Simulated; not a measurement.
# Ag4Ge4Hg4Cd, a composed functional: a self-consistent calculation at fixed positions

Program: an electronic-structure code (development build), plane waves with its own PAW datasets. The cell is a crystal's, with a point defect. It was generated, and needn't be a real material.

## Input

Lengths are in Å, energies in eV and positions fractional. Keys for the starting density, mixing and convergence are left out.

```yaml
crystal:
  lattice:
    - [7.56614, 0.206801, -0.040978]
    - [0.120757, 4.280516, -0.102327]
    - [-0.0474, -0.202703, 8.751061]
  atoms:
    - { symbol: Ag, position: [0.147591, 0.221952, 0.073577] }
    - { symbol: Ag, position: [0.378512, 0.750016, 0.579488] }
    - { symbol: Ag, position: [0.625474, 0.236191, 0.430375] }
    - { symbol: Ag, position: [0.857813, 0.780561, 0.918052] }
    - { symbol: Ge, position: [0.253963, 0.237001, 0.383634] }
    - { symbol: Ge, position: [0.25542, 0.744497, 0.884083] }
    - { symbol: Ge, position: [0.762729, 0.235865, 0.118417] }
    - { symbol: Ge, position: [0.739577, 0.752642, 0.608913] }
    - { symbol: Hg, position: [0.018099, 0.235041, 0.673987] }
    - { symbol: Hg, position: [0.459514, 0.761836, 0.176811] }
    - { symbol: Hg, position: [0.534265, 0.252135, 0.8173] }
    - { symbol: Hg, position: [0.988088, 0.752391, 0.322488] }
    - { symbol: Cd, position: [0.059488, 0.777215, 0.563349] }
kpoints:
  mp_grid: { grid: [3, 4, 2], shift: [0.0, 0.5, 0.0] }
magnetization:
  spin_polarized: false
scf:
  occupations: { method: methfessel_paxton, width: 0.0131 }
  lower_state_search: "off"
hamiltonian:
  pseudopotentials: { kind: paw }
  xc: { exchange: { pbe: 0.42, rpbe: 0.58 }, correlation: pbe }
basis:
  ecutwfc: 420
```

## Result

- Free energy: -111111.4666 eV per cell, -8547.0359 eV per atom (its zero depends on the PAW datasets)
- Energy extrapolated to zero smearing: -111111.4665 eV per cell
- Valence electrons: 232
- k-points at the start of the run: 12
- Spin: not polarised

Electrons near each atom are the smooth valence density's integral over a sphere (radii in Å: Ag 1.40, Ge 1.40, Hg 1.40, Cd 1.40). The spheres may overlap, only waves up to 11 Å⁻¹ are summed, and the values aren't ionic charges.

| Atom | Electrons |
|---|---|
| Ag 1 | 17.95 |
| Ag 2 | 18.12 |
| Ag 3 | 17.95 |
| Ag 4 | 17.95 |
| Ge 5 | 12.70 |
| Ge 6 | 12.64 |
| Ge 7 | 12.59 |
| Ge 8 | 12.86 |
| Hg 9 | 18.99 |
| Hg 10 | 18.49 |
| Hg 11 | 18.49 |
| Hg 12 | 18.88 |
| Cd 13 | 20.05 |

Long-wave Fourier components of the smooth valence density, as its integral over the cell times exp(-iG·r), in electrons:

| h k l | d, Å | Re | Im |
|---|---|---|---|
| 0 0 1 | 8.743 | -19.1 | 8.63 |
| 1 0 0 | 7.557 | 14.0 | -8.29 |
| 1 0 -1 | 5.743 | -1.06 | -0.26 |
| 1 0 1 | 5.693 | -7.43 | 8.44 |
| 0 0 2 | 4.372 | 13.9 | -12.9 |
| 0 1 0 | 4.272 | 14.1 | 16.0 |
| 0 1 -1 | 3.911 | 8.56 | -12.8 |
| 1 1 0 | 3.810 | 12.9 | 13.0 |
| 1 0 -2 | 3.799 | 12.5 | 6.16 |
| 2 0 0 | 3.779 | 16.6 | -8.72 |
| 0 1 1 | 3.770 | -7.72 | -14.2 |
| 1 0 2 | 3.770 | 4.23 | -11.7 |
| 1 -1 0 | 3.634 | -1.59 | -12.3 |
| 1 1 -1 | 3.553 | -0.65 | -16.7 |

This state isn't known to be the ground state.
